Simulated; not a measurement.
# ZnBr3, r2SCAN: a self-consistent calculation at fixed positions

Program: an electronic-structure code (development build), plane waves with its own PAW datasets. The system is an isolated atom, molecule or cluster in a periodic box.

## Input

Lengths are in Å, energies in eV and positions fractional. Keys for the starting density, mixing and convergence are left out.

```yaml
crystal:
  lattice:
    - [12.013669, 0.0, 0.0]
    - [0.0, 11.406156, 0.0]
    - [0.0, 0.0, 10.549801]
  atoms:
    - { symbol: Zn, position: [0.461839609, 0.507141397, 0.476232493] }
    - { symbol: Br, position: [0.666505201, 0.529834485, 0.436206838] }
    - { symbol: Br, position: [0.333494799, 0.648742631, 0.379769838] }
    - { symbol: Br, position: [0.395465246, 0.351257369, 0.620230162] }
kpoints:
  mp_grid: { grid: [1, 1, 1], shift: [0.0, 0.0, 0.0] }
magnetization:
  spin_polarized: false
scf:
  occupations: { method: fermi_dirac }
  lower_state_search: "off"
hamiltonian:
  pseudopotentials: { kind: paw }
  xc: r2scan
total_charge: -1
basis:
  ecutwfc: 500
```

## Result

- Free energy: -11711.1581 eV per cell, -2927.7895 eV per atom (its zero depends on the PAW datasets)
- Energy extrapolated to zero smearing: -11711.1581 eV per cell
- Valence electrons: 34
- k-points at the start of the run: 1
- Spin: not polarised

Electrons near each atom are the smooth valence density's integral over a sphere (radii in Å: Zn 1.40, Br 1.40). The spheres may overlap, only waves up to 11 Å⁻¹ are summed, and the values aren't ionic charges.

| Atom | Electrons |
|---|---|
| Zn 1 | 10.98 |
| Br 2 | 6.06 |
| Br 3 | 6.07 |
| Br 4 | 6.07 |

Long-wave Fourier components of the smooth valence density, as its integral over the cell times exp(-iG·r), in electrons:

| h k l | d, Å | Re | Im |
|---|---|---|---|
| 1 0 0 | 12.014 | -23.6 | -6.93 |
| 0 1 0 | 11.406 | -26.4 | 1.80 |
| 0 0 1 | 10.550 | -27.5 | -4.35 |
| 1 1 0 | 8.272 | 19.3 | 3.22 |
| 1 -1 0 | 8.272 | 18.5 | 2.37 |
| 1 0 1 | 7.927 | 20.3 | 5.94 |
| 1 0 -1 | 7.927 | 18.9 | 2.79 |
| 0 1 1 | 7.745 | 29.8 | 2.50 |
| 0 1 -1 | 7.745 | 14.5 | -5.64 |
| 1 1 1 | 6.510 | -22.1 | -8.20 |
| 1 1 -1 | 6.510 | -10.8 | 4.82 |
| 1 -1 1 | 6.510 | -12.6 | 0.97 |
| 1 -1 -1 | 6.510 | -19.8 | -4.13 |
| 2 0 0 | 6.007 | 4.95 | 10.4 |

This state isn't known to be the ground state.
